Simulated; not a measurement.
# Cd3LiAs2, PBE: a self-consistent calculation at fixed positions

Program: an electronic-structure code (development build), plane waves with its own PAW datasets. The cell is a crystal's, with a point defect. It was generated, and needn't be a real material.

## Input

Lengths are in Å, energies in eV and positions fractional. Keys for the starting density, mixing and convergence are left out.

```yaml
crystal:
  lattice:
    - [4.256584, -0.003433, 0.014447]
    - [-0.003433, 4.323937, -0.003405]
    - [0.024093, -0.005678, 7.178042]
  atoms:
    - { symbol: Cd, position: [0.007941, 0.019221, 0.002257] }
    - { symbol: Cd, position: [0.519894, 0.496633, 0.018104] }
    - { symbol: Li, position: [0.491215, 0.984862, 0.669931] }
    - { symbol: Cd, position: [0.973747, 0.514847, 0.336587] }
    - { symbol: As, position: [0.500029, 0.998229, 0.215426] }
    - { symbol: As, position: [0.995918, 0.510032, 0.795914] }
kpoints:
  mp_grid: { grid: [4, 4, 3], shift: [0.0, 0.5, 0.0] }
magnetization:
  spin_polarized: false
scf:
  occupations: { method: methfessel_paxton, width: 0.0945 }
  lower_state_search: "off"
hamiltonian:
  pseudopotentials: { kind: paw }
  xc: pbe
basis:
  ecutwfc: 420
```

## Result

- Free energy: -34679.8441 eV per cell, -5779.9740 eV per atom (its zero depends on the PAW datasets)
- Energy extrapolated to zero smearing: -34679.8432 eV per cell
- Valence electrons: 93
- k-points at the start of the run: 24
- Spin: not polarised

Electrons near each atom are the smooth valence density's integral over a sphere (radii in Å: Cd 1.40, Li 1.40, As 1.40). The spheres may overlap, only waves up to 11 Å⁻¹ are summed, and the values aren't ionic charges.

| Atom | Electrons |
|---|---|
| Cd 1 | 18.97 |
| Cd 2 | 19.00 |
| Li 3 | 2.31 |
| Cd 4 | 18.63 |
| As 5 | 14.17 |
| As 6 | 14.14 |

Long-wave Fourier components of the smooth valence density, as its integral over the cell times exp(-iG·r), in electrons:

| h k l | d, Å | Re | Im |
|---|---|---|---|
| 0 0 1 | 7.178 | 32.8 | -16.1 |
| 0 1 0 | 4.324 | -14.2 | 0.33 |
| 1 0 0 | 4.256 | 13.9 | 4.04 |
| 0 1 -1 | 3.706 | 5.68 | 3.16 |
| 0 1 1 | 3.701 | 6.49 | -8.62 |
| 1 0 1 | 3.672 | -3.65 | 8.95 |
| 1 0 -1 | 3.650 | -7.93 | -8.98 |
| 0 0 2 | 3.589 | 1.89 | 9.23 |
| 1 -1 0 | 3.036 | -8.24 | -5.19 |
| 1 1 0 | 3.031 | -8.75 | -4.69 |
| 1 -1 1 | 2.802 | 25.7 | 8.21 |
| 1 1 1 | 2.796 | 26.7 | 5.20 |
| 1 -1 -1 | 2.790 | 29.9 | -7.19 |
| 1 1 -1 | 2.788 | 29.0 | -10.8 |

This state isn't known to be the ground state.
